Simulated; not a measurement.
# Tb2O4, PBEsol +U: a self-consistent calculation at fixed positions

Program: an electronic-structure code (development build), plane waves with its own PAW datasets. The cell is a known structure type with other elements put in, at an estimated volume. It was generated, and needn't be a real material.

## Input

Lengths are in Å, energies in eV and positions fractional. Keys for the starting density, mixing and convergence are left out.

```yaml
crystal:
  lattice:
    - [2.58706876, 2.58706876, 0.0]
    - [-2.58706876, 2.58706876, 0.0]
    - [0.0, 0.0, 5.17413751]
  atoms:
    - { symbol: Tb, position: [0.0, 0.0, 0.0], spin: 7.0 }
    - { symbol: Tb, position: [0.5, 0.5, 0.5], spin: -7.0 }
    - { symbol: O, position: [0.5, 0.0, 0.25] }
    - { symbol: O, position: [0.0, 0.5, 0.75] }
    - { symbol: O, position: [0.5, 0.0, 0.75] }
    - { symbol: O, position: [0.0, 0.5, 0.25] }
kpoints:
  mp_grid: { grid: [5, 5, 4], shift: [0.0, 0.0, 0.0] }
magnetization:
  spin_polarized: true
scf:
  occupations: { method: fermi_dirac }
hamiltonian:
  pseudopotentials: { kind: paw }
  xc: pbesol
  hubbard:
    projectors: all-electron-ortho-atomic
    sites: [{ species: Tb, l: f, u_eff: 2.98 }]
basis:
  ecutwfc: 420
```

## Result

- Free energy: -21924.5764 eV per cell, -3654.0961 eV per atom (its zero depends on the PAW datasets)
- Energy extrapolated to zero smearing: -21924.5705 eV per cell
- Valence electrons: 62
- k-points at the start of the run: 18
- Spin: collinear
- Total spin moment of the cell: about 0.0 μB

Electrons near each atom are the smooth valence density's integral over a sphere (radii in Å: Tb 1.40, O 0.95). The spheres may overlap, only waves up to 11 Å⁻¹ are summed, and the values aren't ionic charges. The spin moments are the program's own, from other spheres that don't overlap.

| Atom | Electrons | Spin moment, μB |
|---|---|---|
| Tb 1 | 17.00 | 6.36 |
| Tb 2 | 17.00 | -6.36 |
| O 3 | 5.73 | 0.00 |
| O 4 | 5.73 | 0.00 |
| O 5 | 5.73 | 0.00 |
| O 6 | 5.73 | 0.00 |

Long-wave Fourier components of the smooth valence density, as its integral over the cell times exp(-iG·r), in electrons:

| h k l | d, Å | Re | Im |
|---|---|---|---|
| 0 1 1 | 2.987 | 22.7 | 0.00 |
| 0 1 -1 | 2.987 | 22.7 | 0.00 |
| 1 0 1 | 2.987 | 22.7 | 0.00 |
| 1 0 -1 | 2.987 | 22.7 | 0.00 |
| 1 1 0 | 2.587 | 3.79 | 0.00 |
| 1 -1 0 | 2.587 | 3.79 | 0.00 |
| 0 0 2 | 2.587 | 3.78 | 0.00 |
| 0 2 0 | 1.829 | 23.6 | 0.00 |
| 2 0 0 | 1.829 | 23.6 | 0.00 |
| 1 1 2 | 1.829 | 23.6 | 0.00 |
| 1 1 -2 | 1.829 | 23.6 | 0.00 |
| 1 -1 2 | 1.829 | 23.6 | 0.00 |
| 1 -1 -2 | 1.829 | 23.6 | 0.00 |
| 1 2 1 | 1.560 | 9.72 | 0.00 |

This state isn't known to be the ground state. An open f shell has many self-consistent states, and a run often ends in a higher one.
